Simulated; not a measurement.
# Br3S4Ag4Hg4, a composed functional: a self-consistent calculation at fixed positions

Program: an electronic-structure code (development build), plane waves with its own PAW datasets. The cell is a crystal's, with a point defect. It was generated, and needn't be a real material.

## Input

Lengths are in Å, energies in eV and positions fractional. Keys for the starting density, mixing and convergence are left out.

```yaml
crystal:
  lattice:
    - [6.5991, 0.004527, 0.007356]
    - [0.004947, 7.213585, -0.032969]
    - [0.008812, -0.036139, 7.92764]
  atoms:
    - { symbol: Br, position: [0.987701, 0.409834, 0.658977] }
    - { symbol: Br, position: [0.509318, 0.114191, 0.342359] }
    - { symbol: Br, position: [0.000112, 0.884907, 0.855828] }
    - { symbol: S, position: [0.003339, 0.373449, 0.125005] }
    - { symbol: S, position: [0.488618, 0.657139, 0.66099] }
    - { symbol: S, position: [0.4941, 0.11577, 0.833144] }
    - { symbol: S, position: [0.999646, 0.888963, 0.353133] }
    - { symbol: Ag, position: [0.911455, 0.137403, 0.398017] }
    - { symbol: Ag, position: [0.606344, 0.846583, 0.89486] }
    - { symbol: Ag, position: [0.407369, 0.337838, 0.611284] }
    - { symbol: Ag, position: [0.099861, 0.654505, 0.081928] }
    - { symbol: Hg, position: [0.264555, 0.247296, 0.023319] }
    - { symbol: Hg, position: [0.237195, 0.760406, 0.510997] }
    - { symbol: Hg, position: [0.736169, 0.264751, 0.976936] }
    - { symbol: Hg, position: [0.757371, 0.73656, 0.480193] }
kpoints:
  mp_grid: { grid: [3, 3, 3], shift: [0.5, 0.0, 0.5] }
magnetization:
  spin_polarized: false
scf:
  occupations: { method: gaussian, width: 0.051 }
  lower_state_search: "off"
hamiltonian:
  pseudopotentials: { kind: paw }
  xc: { exchange: pbe, correlation: vwn5 }
basis:
  ecutwfc: 420
```

## Result

- Free energy: -98354.0101 eV per cell, -6556.9340 eV per atom (its zero depends on the PAW datasets)
- Energy extrapolated to zero smearing: -98354.0081 eV per cell
- Valence electrons: 201
- k-points at the start of the run: 14
- Spin: not polarised

Electrons near each atom are the smooth valence density's integral over a sphere (radii in Å: Br 1.40, S 1.32, Ag 1.40, Hg 1.40). The spheres may overlap, only waves up to 11 Å⁻¹ are summed, and the values aren't ionic charges.

| Atom | Electrons |
|---|---|
| Br 1 | 6.12 |
| Br 2 | 6.13 |
| Br 3 | 6.19 |
| S 4 | 6.03 |
| S 5 | 5.75 |
| S 6 | 5.89 |
| S 7 | 6.46 |
| Ag 8 | 18.53 |
| Ag 9 | 18.31 |
| Ag 10 | 18.10 |
| Ag 11 | 18.23 |
| Hg 12 | 18.93 |
| Hg 13 | 18.94 |
| Hg 14 | 18.85 |
| Hg 15 | 18.82 |

Long-wave Fourier components of the smooth valence density, as its integral over the cell times exp(-iG·r), in electrons:

| h k l | d, Å | Re | Im |
|---|---|---|---|
| 0 0 1 | 7.927 | -1.08 | 7.98 |
| 0 1 0 | 7.213 | 5.89 | -2.14 |
| 1 0 0 | 6.599 | 5.60 | 0.33 |
| 0 1 -1 | 5.360 | 0.78 | -20.4 |
| 0 1 1 | 5.311 | -5.24 | -31.0 |
| 1 0 1 | 5.077 | -1.79 | -33.6 |
| 1 0 -1 | 5.066 | 0.87 | 32.2 |
| 1 1 0 | 4.872 | -4.44 | 26.2 |
| 1 -1 0 | 4.866 | -2.32 | 7.50 |
| 1 -1 1 | 4.161 | -24.8 | 7.85 |
| 1 1 -1 | 4.159 | -24.0 | 13.4 |
| 1 1 1 | 4.143 | -22.2 | -5.12 |
| 1 -1 -1 | 4.133 | -22.9 | -9.41 |
| 0 0 2 | 3.964 | 67.0 | 6.73 |

This state isn't known to be the ground state.
